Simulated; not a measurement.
# Bi2O4ClEu, PBE: a self-consistent calculation at fixed positions

Program: an electronic-structure code (development build), plane waves with its own PAW datasets. The cell is strained, with displaced atoms. It was generated, and needn't be a real material.

## Input

Lengths are in Å, energies in eV and positions fractional. Keys for the starting density, mixing and convergence are left out.

```yaml
crystal:
  lattice:
    - [3.901129, 0.026258, -0.00932]
    - [0.026258, 3.995703, 0.051929]
    - [-0.021452, 0.119532, 8.848481]
  atoms:
    - { symbol: Bi, position: [0.572238, 0.463811, 0.720866] }
    - { symbol: Bi, position: [0.484655, 0.500555, 0.293716] }
    - { symbol: O, position: [0.50199, 0.965312, 0.833005] }
    - { symbol: O, position: [0.960858, 0.555339, 0.845239] }
    - { symbol: O, position: [0.538443, 0.012581, 0.150312] }
    - { symbol: O, position: [0.02198, 0.478426, 0.148951] }
    - { symbol: Cl, position: [0.954818, 0.003453, 0.506428] }
    - { symbol: Eu, position: [0.027285, 0.013003, 0.994583] }
kpoints:
  mp_grid: { grid: [5, 5, 2], shift: [0.0, 0.0, 0.0] }
magnetization:
  spin_polarized: false
scf:
  occupations: { method: fermi_dirac }
  lower_state_search: "off"
hamiltonian:
  pseudopotentials: { kind: paw }
  xc: pbe
basis:
  ecutwfc: 420
```

## Result

- Free energy: -36906.2614 eV per cell, -4613.2827 eV per atom (its zero depends on the PAW datasets)
- Energy extrapolated to zero smearing: -36905.9038 eV per cell
- Valence electrons: 78
- k-points at the start of the run: 26
- Spin: not polarised

Electrons near each atom are the smooth valence density's integral over a sphere (radii in Å: Bi 1.40, O 0.95, Cl 1.28, Eu 1.40). The spheres may overlap, only waves up to 11 Å⁻¹ are summed, and the values aren't ionic charges.

| Atom | Electrons |
|---|---|
| Bi 1 | 12.97 |
| Bi 2 | 12.59 |
| O 3 | 5.67 |
| O 4 | 5.77 |
| O 5 | 5.61 |
| O 6 | 5.63 |
| Cl 7 | 6.19 |
| Eu 8 | 14.79 |

Long-wave Fourier components of the smooth valence density, as the integral over the cell of the density times exp(-iG·r), in electrons:

| h k l | d, Å | Re | Im |
|---|---|---|---|
| 0 0 1 | 8.846 | 16.0 | 1.54 |
| 0 0 2 | 4.423 | -9.24 | 1.51 |
| 0 1 0 | 3.994 | -2.74 | -1.51 |
| 1 0 0 | 3.901 | -2.57 | 4.49 |
| 0 1 1 | 3.677 | 9.74 | 1.33 |
| 0 1 -1 | 3.605 | 11.8 | -0.44 |
| 1 0 -1 | 3.576 | 16.5 | -3.38 |
| 1 0 1 | 3.563 | 5.79 | -1.80 |
| 0 1 2 | 3.004 | 22.3 | -1.11 |
| 0 0 3 | 2.949 | -1.61 | -1.80 |
| 1 0 -2 | 2.933 | 25.0 | -2.66 |
| 0 1 -2 | 2.926 | 29.2 | 1.05 |
| 1 0 2 | 2.918 | 27.0 | -4.67 |
| 1 1 0 | 2.810 | 9.22 | -1.44 |

This state isn't known to be the ground state. Spin polarisation was switched off, and a magnetic state may lie much lower.
